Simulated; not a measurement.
# O3PbTi, PBEsol +U with spin-orbit coupling: a self-consistent calculation at fixed positions

Program: an electronic-structure code (development build), plane waves with its own PAW datasets. The cell is strained, with displaced atoms. It was generated, and needn't be a real material.

## Input

Lengths are in Å, energies in eV and positions fractional. Keys for the starting density, mixing and convergence are left out.

```yaml
crystal:
  lattice:
    - [3.8650243, 0.02573784, -0.00486947]
    - [0.02573784, 3.92575691, 0.01708252]
    - [-0.00515748, 0.01809288, 4.28507012]
  atoms:
    - { symbol: O, position: [0.5103239, 0.01778803, 0.58165774] }
    - { symbol: O, position: [0.98130421, 0.46481223, 0.58072502] }
    - { symbol: O, position: [0.49925141, 0.48100883, 0.12187435] }
    - { symbol: Pb, position: [0.04773407, 0.97044482, 0.96634185] }
    - { symbol: Ti, position: [0.47843932, 0.45935032, 0.54596221], spin: 1, spin_axis: [-0.0012, 0.00422, 0.99999] }
kpoints:
  mp_grid: { grid: [5, 5, 4], shift: [0.5, 0.5, 0.5] }
magnetization:
  noncollinear: true
  spin_orbit: true
scf:
  occupations: { method: methfessel_paxton, width: 0.0106 }
hamiltonian:
  pseudopotentials: { kind: paw_fr }
  xc: pbesol
  hubbard:
    projectors: all-electron-ortho-atomic
    sites: [{ species: Ti, l: d, u_eff: 1.91 }]
basis:
  ecutwfc: 420
```

## Result

- Free energy: -15950.7884 eV per cell, -3190.1577 eV per atom (its zero depends on the PAW datasets)
- Energy extrapolated to zero smearing: -15950.7884 eV per cell
- Valence electrons: 44
- k-points at the start of the run: 100
- Spin: spinor wavefunctions, with every site's spin moment under 0.01 μB

Electrons near each atom are the smooth valence density's integral over a sphere (radii in Å: O 0.95, Pb 1.40, Ti 1.40). The spheres may overlap, only waves up to 11 Å⁻¹ are summed, and the values aren't ionic charges.

| Atom | Electrons |
|---|---|
| O 1 | 5.74 |
| O 2 | 5.70 |
| O 3 | 5.63 |
| Pb 4 | 11.86 |
| Ti 5 | 12.32 |

Eigenvalues of the Hubbard occupation matrices (spin and orbital together):

- Ti 5 3d: 0.18 0.18 0.19 0.19 0.20 0.20 0.29 0.29 0.30 0.30

Long-wave Fourier components of the smooth valence density, as the integral over the cell of the density times exp(-iG·r), in electrons:

| h k l | d, Å | Re | Im |
|---|---|---|---|
| 0 0 1 | 4.285 | -4.30 | 6.02 |
| 0 1 0 | 3.925 | -4.09 | -2.78 |
| 1 0 0 | 3.865 | -4.64 | -2.94 |
| 0 1 1 | 2.907 | 10.8 | 6.58 |
| 0 1 -1 | 2.882 | 9.52 | 1.24 |
| 1 0 -1 | 2.873 | 9.80 | -4.34 |
| 1 0 1 | 2.866 | 10.4 | 0.63 |
| 1 1 0 | 2.772 | 8.98 | 1.69 |
| 1 -1 0 | 2.736 | 8.31 | -4.21 |
| 1 1 1 | 2.332 | 9.09 | -5.23 |
| 1 1 -1 | 2.323 | 8.88 | 1.44 |
| 1 -1 -1 | 2.314 | 7.80 | 1.16 |
| 1 -1 1 | 2.298 | 8.45 | -5.67 |
| 0 0 2 | 2.143 | 12.3 | -9.85 |

This state isn't known to be the ground state.
